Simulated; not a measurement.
# Cu4S8Y4, PBE: a self-consistent calculation at fixed positions

Program: an electronic-structure code (development build), plane waves with its own PAW datasets. The cell matches entry 1526830 of the Crystallography Open Database, at 1.005 times its volume per atom.

## Input

Lengths are in Å, energies in eV and positions fractional. Keys for the starting density, mixing and convergence are left out.

```yaml
crystal:
  lattice:
    - [13.474438, 0.0, 0.0]
    - [0.0, 3.987544, 0.0]
    - [0.0, 0.0, 6.300825]
  atoms:
    - { symbol: Cu, position: [0.4465, 0.25, 0.3919] }
    - { symbol: Cu, position: [0.0535, 0.75, 0.8919] }
    - { symbol: Cu, position: [0.9465, 0.25, 0.1081] }
    - { symbol: Cu, position: [0.5535, 0.75, 0.6081] }
    - { symbol: S, position: [0.4623, 0.25, 0.7597] }
    - { symbol: S, position: [0.0377, 0.75, 0.2597] }
    - { symbol: S, position: [0.9623, 0.25, 0.7403] }
    - { symbol: S, position: [0.5377, 0.75, 0.2403] }
    - { symbol: "Y", position: [0.13488, 0.25, 0.4925] }
    - { symbol: "Y", position: [0.36512, 0.75, 0.9925] }
    - { symbol: "Y", position: [0.63488, 0.25, 0.0075] }
    - { symbol: "Y", position: [0.86512, 0.75, 0.5075] }
    - { symbol: S, position: [0.2934, 0.25, 0.231] }
    - { symbol: S, position: [0.2066, 0.75, 0.731] }
    - { symbol: S, position: [0.7934, 0.25, 0.269] }
    - { symbol: S, position: [0.7066, 0.75, 0.769] }
kpoints:
  mp_grid: { grid: [2, 5, 3], shift: [0.5, 0.5, 0.5] }
magnetization:
  spin_polarized: false
scf:
  occupations: { method: fermi_dirac }
  lower_state_search: "off"
hamiltonian:
  pseudopotentials: { kind: paw }
  xc: pbe
basis:
  ecutwfc: 420
```

## Result

- Free energy: -49134.1223 eV per cell, -3070.8826 eV per atom (its zero depends on the PAW datasets)
- Energy extrapolated to zero smearing: -49134.1222 eV per cell
- Valence electrons: 168
- k-points at the start of the run: 6
- Spin: not polarised

Electrons near each atom are the smooth valence density's integral over a sphere (radii in Å: Cu 1.40, S 1.32, Y 1.40). The spheres may overlap, only waves up to 11 Å⁻¹ are summed, and the values aren't ionic charges.

| Atom | Electrons |
|---|---|
| Cu 1 | 18.53 |
| Cu 2 | 18.53 |
| Cu 3 | 18.53 |
| Cu 4 | 18.53 |
| S 5 | 5.46 |
| S 6 | 5.46 |
| S 7 | 5.46 |
| S 8 | 5.46 |
| Y 9 | 8.85 |
| Y 10 | 8.85 |
| Y 11 | 8.85 |
| Y 12 | 8.85 |
| S 13 | 5.46 |
| S 14 | 5.46 |
| S 15 | 5.46 |
| S 16 | 5.46 |

Long-wave Fourier components of the smooth valence density, as its integral over the cell times exp(-iG·r), in electrons:

| h k l | d, Å | Re | Im |
|---|---|---|---|
| 2 0 0 | 6.737 | 51.9 | 0.00 |
| 1 0 1 | 5.708 | 27.1 | 0.00 |
| 1 0 -1 | 5.708 | 27.1 | 0.00 |
| 2 0 1 | 4.602 | 26.0 | 0.00 |
| 2 0 -1 | 4.602 | -26.0 | 0.00 |
| 3 0 1 | 3.657 | 47.4 | 0.00 |
| 3 0 -1 | 3.657 | 47.4 | 0.00 |
| 2 1 0 | 3.432 | 27.3 | 0.00 |
| 2 -1 0 | 3.432 | -27.3 | 0.00 |
| 0 1 1 | 3.369 | -39.4 | 0.00 |
| 0 1 -1 | 3.369 | 39.4 | 0.00 |
| 4 0 0 | 3.369 | 4.09 | 0.00 |
| 1 1 1 | 3.269 | 30.9 | 0.00 |
| 1 1 -1 | 3.269 | 30.9 | 0.00 |

This state isn't known to be the ground state.
